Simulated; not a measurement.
# Sc6Sn2B2, PBE: a self-consistent calculation at fixed positions

Program: an electronic-structure code (development build), plane waves with its own PAW datasets. The cell is strained, with displaced atoms. It was generated, and needn't be a real material.

## Input

Lengths are in Å, energies in eV and positions fractional. Keys for the starting density, mixing and convergence are left out.

```yaml
crystal:
  lattice:
    - [4.55616, 0.018969, -4.625263]
    - [-0.008523, 4.471731, -0.027492]
    - [4.523152, -0.036015, 4.592255]
  atoms:
    - { symbol: Sc, position: [0.262325, 0.502407, 0.748624] }
    - { symbol: Sc, position: [0.748106, 0.504774, 0.249153] }
    - { symbol: Sc, position: [0.00792, 0.00211, 0.506773] }
    - { symbol: Sc, position: [0.514521, 0.02373, 0.014526] }
    - { symbol: Sc, position: [0.243455, 0.494347, 0.236116] }
    - { symbol: Sc, position: [0.745105, 0.499838, 0.738387] }
    - { symbol: Sn, position: [0.993452, 0.999919, 0.002592] }
    - { symbol: Sn, position: [0.487074, 0.011806, 0.506778] }
    - { symbol: B, position: [0.998614, 0.496534, 0.490146] }
    - { symbol: B, position: [0.498754, 0.499826, 0.0057] }
kpoints:
  mp_grid: { grid: [3, 4, 3], shift: [0.5, 0.5, 0.5] }
magnetization:
  spin_polarized: false
scf:
  occupations: { method: fermi_dirac }
  lower_state_search: "off"
hamiltonian:
  pseudopotentials: { kind: paw }
  xc: pbe
basis:
  ecutwfc: 420
```

## Result

- Free energy: -25180.6486 eV per cell, -2518.0649 eV per atom (its zero depends on the PAW datasets)
- Energy extrapolated to zero smearing: -25180.6019 eV per cell
- Valence electrons: 100
- k-points at the start of the run: 18
- Spin: not polarised

Electrons near each atom are the smooth valence density's integral over a sphere (radii in Å: Sc 1.40, Sn 1.40, B 1.15). The spheres may overlap, only waves up to 11 Å⁻¹ are summed, and the values aren't ionic charges.

| Atom | Electrons |
|---|---|
| Sc 1 | 9.69 |
| Sc 2 | 9.76 |
| Sc 3 | 9.75 |
| Sc 4 | 9.78 |
| Sc 5 | 9.72 |
| Sc 6 | 9.66 |
| Sn 7 | 12.36 |
| Sn 8 | 12.38 |
| B 9 | 3.04 |
| B 10 | 3.10 |

Long-wave Fourier components of the smooth valence density, as its integral over the cell times exp(-iG·r), in electrons:

| h k l | d, Å | Re | Im |
|---|---|---|---|
| 1 0 0 | 6.492 | -0.69 | -0.06 |
| 0 0 1 | 6.445 | 0.09 | -0.40 |
| 1 0 -1 | 4.608 | 0.08 | 1.98 |
| 1 0 1 | 4.540 | 0.43 | 0.50 |
| 0 1 0 | 4.471 | 0.06 | -2.15 |
| 0 1 -1 | 3.693 | 0.05 | -0.37 |
| 1 1 0 | 3.692 | 0.41 | 1.56 |
| 1 -1 0 | 3.672 | 1.07 | -1.78 |
| 0 1 1 | 3.655 | -0.37 | -0.18 |
| 2 0 0 | 3.246 | 7.45 | 0.24 |
| 1 1 -1 | 3.229 | 7.59 | 1.65 |
| 0 0 2 | 3.222 | 7.55 | -5.04 |
| 1 -1 1 | 3.192 | 7.37 | 3.28 |
| 1 -1 -1 | 3.190 | 7.35 | 1.69 |

This state isn't known to be the ground state.
